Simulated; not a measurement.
# BaYCo2Br5, PBE: a self-consistent calculation at fixed positions

Program: an electronic-structure code (development build), plane waves with its own PAW datasets. The cell is a known structure type with other elements put in, at an estimated volume. It was generated, and needn't be a real material.

## Input

Lengths are in Å, energies in eV and positions fractional. Keys for the starting density, mixing and convergence are left out.

```yaml
crystal:
  lattice:
    - [4.866288, 0.0, 0.0]
    - [0.0, 4.866288, 0.0]
    - [0.0, 0.0, 9.379889]
  atoms:
    - { symbol: Ba, position: [0.0, 0.0, 0.0] }
    - { symbol: "Y", position: [0.0, 0.0, 0.5] }
    - { symbol: Co, position: [0.5, 0.5, 0.2593] }
    - { symbol: Co, position: [0.5, 0.5, 0.7407] }
    - { symbol: Br, position: [0.5, 0.5, 0.0] }
    - { symbol: Br, position: [0.0, 0.5, 0.3122] }
    - { symbol: Br, position: [0.5, 0.0, 0.3122] }
    - { symbol: Br, position: [0.0, 0.5, 0.6878] }
    - { symbol: Br, position: [0.5, 0.0, 0.6878] }
kpoints:
  mp_grid: { grid: [4, 4, 2], shift: [0.0, 0.0, 0.0] }
magnetization:
  spin_polarized: false
scf:
  occupations: { method: fermi_dirac, width: 0.0162 }
  lower_state_search: "off"
hamiltonian:
  pseudopotentials: { kind: paw }
  xc: pbe
total_charge: -1
basis:
  ecutwfc: 420
```

## Result

- Free energy: -33961.6818 eV per cell, -3773.5202 eV per atom (its zero depends on the PAW datasets)
- Energy extrapolated to zero smearing: -33961.6728 eV per cell
- Valence electrons: 91
- k-points at the start of the run: 12
- Spin: not polarised

Electrons near each atom are the smooth valence density's integral over a sphere (radii in Å: Ba 1.40, Y 1.40, Co 1.39, Br 1.40). The spheres may overlap, only waves up to 11 Å⁻¹ are summed, and the values aren't ionic charges.

| Atom | Electrons |
|---|---|
| Ba 1 | 7.40 |
| Y 2 | 8.87 |
| Co 3 | 16.70 |
| Co 4 | 16.70 |
| Br 5 | 6.26 |
| Br 6 | 6.26 |
| Br 7 | 6.26 |
| Br 8 | 6.26 |
| Br 9 | 6.26 |

Long-wave Fourier components of the smooth valence density, as its integral over the cell times exp(-iG·r), in electrons:

| h k l | d, Å | Re | Im |
|---|---|---|---|
| 0 0 1 | 9.380 | -6.58 | 0.00 |
| 0 1 0 | 4.866 | -21.2 | 0.00 |
| 1 0 0 | 4.866 | -21.2 | 0.00 |
| 0 0 2 | 4.690 | -24.9 | 0.00 |
| 0 1 1 | 4.320 | -4.56 | 0.00 |
| 0 1 -1 | 4.320 | -4.56 | 0.00 |
| 1 0 1 | 4.320 | -4.56 | 0.00 |
| 1 0 -1 | 4.320 | -4.56 | 0.00 |
| 1 1 0 | 3.441 | 26.7 | 0.00 |
| 1 -1 0 | 3.441 | 26.7 | 0.00 |
| 0 1 2 | 3.377 | 33.1 | 0.00 |
| 0 1 -2 | 3.377 | 33.1 | 0.00 |
| 1 0 2 | 3.377 | 33.1 | 0.00 |
| 1 0 -2 | 3.377 | 33.1 | 0.00 |

This state isn't known to be the ground state.
